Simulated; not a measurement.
# Au2SrSi2, r2SCAN0: a self-consistent calculation at fixed positions

Program: an electronic-structure code (development build), plane waves with its own PAW datasets. The cell is strained, with displaced atoms. It was generated, and needn't be a real material.

## Input

Lengths are in Å, energies in eV and positions fractional. Keys for the starting density, mixing and convergence are left out.

```yaml
crystal:
  lattice:
    - [-0.044845, 4.405043, 0.037309]
    - [4.235425, -0.044845, 0.031875]
    - [2.058309, 2.136814, -4.950627]
  atoms:
    - { symbol: Au, position: [0.769043, 0.256951, 0.497403] }
    - { symbol: Au, position: [0.236529, 0.732516, 0.507088] }
    - { symbol: Sr, position: [0.976364, 0.978021, 0.022445] }
    - { symbol: Si, position: [0.335419, 0.332764, 0.285912] }
    - { symbol: Si, position: [0.646088, 0.615769, 0.725146] }
kpoints:
  mp_grid: { grid: [3, 3, 2], shift: [0, 0, 0] }
magnetization:
  spin_polarized: false
scf:
  occupations: { method: fermi_dirac, width: 0.0393 }
hamiltonian:
  pseudopotentials: { kind: paw }
  xc: r2scan0
basis:
  ecutwfc: 500
```

## Result

The hybrid ran on the mesh above. Its free energy and density were then corrected to a 5×5×4 mesh, by adding the change that an r2SCAN run showed between the two meshes.

- Free energy: -31155.0433 eV per cell, -6231.0087 eV per atom (its zero depends on the PAW datasets)
- Valence electrons: 56
- k-points at the start of the run: 10
- Spin: not polarised

Electrons near each atom are the smooth valence density's integral over a sphere (radii in Å: Au 1.40, Sr 1.40, Si 1.40). The spheres may overlap, only waves up to 11 Å⁻¹ are summed, and the values aren't ionic charges.

| Atom | Electrons |
|---|---|
| Au 1 | 18.33 |
| Au 2 | 18.30 |
| Sr 3 | 8.10 |
| Si 4 | 3.77 |
| Si 5 | 3.71 |

Long-wave Fourier components of the smooth valence density, as the integral over the cell of the density times exp(-iG·r), in electrons:

| h k l | d, Å | Re | Im |
|---|---|---|---|
| 0 0 1 | 4.984 | -25.3 | -0.54 |
| 1 0 0 | 4.054 | 6.85 | 0.74 |
| 1 0 1 | 4.003 | 1.32 | 0.05 |
| 0 1 0 | 3.919 | 1.48 | 0.39 |
| 0 1 1 | 3.876 | 4.93 | -0.30 |
| 1 -1 0 | 3.085 | -17.0 | 1.02 |
| 1 1 1 | 3.021 | -16.7 | 1.07 |
| 1 0 -1 | 2.675 | 2.26 | 1.26 |
| 0 1 -1 | 2.634 | 7.05 | 1.39 |
| 1 0 2 | 2.631 | 5.71 | -0.56 |
| 1 -1 -1 | 2.624 | 23.9 | -0.13 |
| 1 -1 1 | 2.622 | 24.1 | -1.80 |
| 1 1 0 | 2.610 | 23.3 | 1.26 |
| 0 1 2 | 2.595 | 4.46 | -0.43 |

This state isn't known to be the ground state.
